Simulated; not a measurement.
# CaN2C, PBE: a self-consistent calculation at fixed positions

Program: an electronic-structure code (development build), plane waves with its own PAW datasets. The cell is a known structure type with other elements put in, at an estimated volume. It was generated, and needn't be a real material.

## Input

Lengths are in Å, energies in eV and positions fractional. Keys for the starting density, mixing and convergence are left out.

```yaml
crystal:
  lattice:
    - [1.91499, 3.316857, 0.0]
    - [-1.91499, 3.316857, 0.0]
    - [-1.91499, 1.105616, 4.82876]
  atoms:
    - { symbol: Ca, position: [0.5, 0.0, 0.5001] }
    - { symbol: "N", position: [0.082, 0.836, 0.246] }
    - { symbol: "N", position: [0.918, 0.164, 0.754] }
    - { symbol: C, position: [0.0, 0.0, 0.0] }
kpoints:
  mp_grid: { grid: [6, 6, 4], shift: [0.0, 0.0, 0.0] }
magnetization:
  spin_polarized: false
scf:
  occupations: { method: fermi_dirac }
  lower_state_search: "off"
hamiltonian:
  pseudopotentials: { kind: paw }
  xc: pbe
basis:
  ecutwfc: 420
```

## Result

- Free energy: -2839.0782 eV per cell, -709.7695 eV per atom (its zero depends on the PAW datasets)
- Energy extrapolated to zero smearing: -2839.0782 eV per cell
- Valence electrons: 24
- k-points at the start of the run: 47
- Spin: not polarised

Electrons near each atom are the smooth valence density's integral over a sphere (radii in Å: Ca 1.40, N 1.02, C 1.06). The spheres may overlap, only waves up to 11 Å⁻¹ are summed, and the values aren't ionic charges.

| Atom | Electrons |
|---|---|
| Ca 1 | 8.43 |
| N 2 | 5.44 |
| N 3 | 5.44 |
| C 4 | 5.56 |

Long-wave Fourier components of the smooth valence density, as its integral over the cell times exp(-iG·r), in electrons:

| h k l | d, Å | Re | Im |
|---|---|---|---|
| 0 0 1 | 4.829 | -4.38 | 0.00 |
| 0 1 1 | 3.233 | 2.86 | 0.00 |
| 1 1 0 | 3.233 | 2.86 | 0.00 |
| 1 0 0 | 3.233 | 2.86 | 0.00 |
| 0 1 0 | 3.016 | 11.4 | 0.00 |
| 1 1 1 | 3.016 | 11.4 | 0.00 |
| 1 0 -1 | 3.016 | 11.4 | 0.00 |
| 1 0 1 | 2.446 | 3.62 | 0.00 |
| 1 1 -1 | 2.446 | 3.62 | 0.00 |
| 0 1 2 | 2.446 | 3.62 | -0.01 |
| 0 0 2 | 2.414 | 0.55 | -0.01 |
| 0 1 -1 | 2.182 | -6.87 | 0.00 |
| 1 0 -2 | 2.182 | -6.87 | -0.01 |
| 1 1 2 | 2.182 | -6.87 | 0.01 |

This state isn't known to be the ground state.
